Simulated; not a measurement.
# TeTm, r2SCAN: a self-consistent calculation at fixed positions

Program: an electronic-structure code (development build), plane waves with its own PAW datasets. The system is an isolated atom, molecule or cluster in a periodic box.

## Input

Lengths are in Å, energies in eV and positions fractional. Keys for the starting density, mixing and convergence are left out.

```yaml
crystal:
  lattice:
    - [9.656105, 0.0, 0.0]
    - [0.0, 9.704303, 0.0]
    - [0.0, 0.0, 14.034119]
  atoms:
    - { symbol: Te, position: [0.32229, 0.349831, 0.966927] }
    - { symbol: Tm, position: [0.224189, 0.291301, 0.168074] }
kpoints:
  mp_grid: { grid: [1, 1, 1], shift: [0.0, 0.0, 0.0] }
magnetization:
  spin_polarized: false
scf:
  occupations: { method: fermi_dirac }
  lower_state_search: standard
hamiltonian:
  pseudopotentials: { kind: paw }
  xc: r2scan
basis:
  ecutwfc: 500
```

## Result

- Free energy: -19914.7933 eV per cell, -9957.3967 eV per atom (its zero depends on the PAW datasets)
- Energy extrapolated to zero smearing: -19914.6030 eV per cell
- Valence electrons: 39
- k-points at the start of the run: 1
- Spin: not polarised

Electrons near each atom are the smooth valence density's integral over a sphere (radii in Å: Te 1.40, Tm 1.40). The spheres may overlap, only waves up to 11 Å⁻¹ are summed, and the values aren't ionic charges.

| Atom | Electrons |
|---|---|
| Te 1 | 14.00 |
| Tm 2 | 20.79 |

Long-wave Fourier components of the smooth valence density, as its integral over the cell times exp(-iG·r), in electrons:

| h k l | d, Å | Re | Im |
|---|---|---|---|
| 0 0 1 | 14.034 | 26.6 | -15.7 |
| 0 1 0 | 9.704 | -14.6 | -33.3 |
| 1 0 0 | 9.656 | -3.35 | -35.1 |
| 0 1 1 | 7.982 | -26.5 | -19.0 |
| 0 1 -1 | 7.982 | 3.86 | -24.9 |
| 1 0 1 | 7.955 | -20.1 | -27.7 |
| 1 0 -1 | 7.955 | 10.5 | -19.3 |
| 0 0 2 | 7.017 | 3.05 | -11.9 |
| 1 1 0 | 6.845 | -27.4 | 14.8 |
| 1 -1 0 | 6.845 | 33.1 | 10.9 |
| 1 1 1 | 6.152 | -17.2 | 29.3 |
| 1 1 -1 | 6.152 | -15.7 | -2.95 |
| 1 -1 1 | 6.152 | 29.4 | -6.85 |
| 1 -1 -1 | 6.152 | 16.0 | 19.8 |

This state isn't known to be the ground state.
